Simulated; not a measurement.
# WCu2S4Bi2Te2Se, PBE: a self-consistent calculation at fixed positions

Program: an electronic-structure code (development build), plane waves with its own PAW datasets. The cell is a stack of two films. It was generated, and needn't be a real material.

## Input

Lengths are in Å, energies in eV and positions fractional. Keys for the starting density, mixing and convergence are left out.

```yaml
crystal:
  lattice:
    - [5.0378, 0.136996, -0.089628]
    - [-2.796173, -10.420602, -0.042307]
    - [-0.125575, 0.060309, 6.808742]
  atoms:
    - { symbol: W, position: [0.737432, 0.572737, 0.125122] }
    - { symbol: Cu, position: [0.24727, 0.571715, 0.116492] }
    - { symbol: Cu, position: [0.622514, 0.327536, 0.337689] }
    - { symbol: S, position: [0.786549, 0.140649, 0.297583] }
    - { symbol: S, position: [0.974242, 0.520602, 0.387873] }
    - { symbol: S, position: [0.425939, 0.386431, 0.064644] }
    - { symbol: S, position: [0.620742, 0.754947, 0.184948] }
    - { symbol: Bi, position: [0.849102, 0.600672, 0.71961] }
    - { symbol: Bi, position: [0.544467, 0.956101, 0.610901] }
    - { symbol: Te, position: [0.274422, 0.446347, 0.522527] }
    - { symbol: Te, position: [0.109702, 0.121087, 0.792439] }
    - { symbol: Se, position: [0.426095, 0.762387, 0.912431] }
kpoints:
  mp_grid: { grid: [4, 2, 3], shift: [0.0, 0.0, 0.0] }
magnetization:
  spin_polarized: false
scf:
  occupations: { method: fermi_dirac }
  lower_state_search: "off"
hamiltonian:
  pseudopotentials: { kind: paw }
  xc: pbe
basis:
  ecutwfc: 420
```

## Result

- Free energy: -71459.3612 eV per cell, -5954.9468 eV per atom (its zero depends on the PAW datasets)
- Energy extrapolated to zero smearing: -71459.2386 eV per cell
- Valence electrons: 154
- k-points at the start of the run: 14
- Spin: not polarised

Electrons near each atom are the smooth valence density's integral over a sphere (radii in Å: W 1.40, Cu 1.40, S 1.32, Bi 1.40, Te 1.40, Se 1.40). The spheres may overlap, only waves up to 11 Å⁻¹ are summed, and the values aren't ionic charges.

| Atom | Electrons |
|---|---|
| W 1 | 12.90 |
| Cu 2 | 18.95 |
| Cu 3 | 18.55 |
| S 4 | 5.04 |
| S 5 | 6.03 |
| S 6 | 5.49 |
| S 7 | 5.68 |
| Bi 8 | 12.81 |
| Bi 9 | 12.59 |
| Te 10 | 14.37 |
| Te 11 | 13.89 |
| Se 12 | 15.24 |

Long-wave Fourier components of the smooth valence density, as its integral over the cell times exp(-iG·r), in electrons:

| h k l | d, Å | Re | Im |
|---|---|---|---|
| 0 1 0 | 10.339 | -42.9 | 7.67 |
| 0 0 1 | 6.805 | 3.83 | -6.44 |
| 0 1 -1 | 5.734 | 5.33 | -5.02 |
| 0 1 1 | 5.636 | -17.8 | 59.0 |
| 0 2 0 | 5.170 | 18.0 | -16.9 |
| 1 -1 0 | 4.949 | -4.40 | 12.4 |
| 1 0 0 | 4.827 | -22.8 | -2.82 |
| 1 -2 0 | 4.173 | 17.5 | 25.3 |
| 0 2 -1 | 4.154 | -24.2 | -29.7 |
| 0 2 1 | 4.080 | -3.54 | -24.9 |
| 1 -1 -1 | 4.065 | 13.1 | 1.20 |
| 1 0 -1 | 4.013 | -13.6 | -25.4 |
| 1 1 0 | 3.962 | 1.65 | -1.79 |
| 1 -1 1 | 3.943 | 0.07 | 19.5 |

This state isn't known to be the ground state.
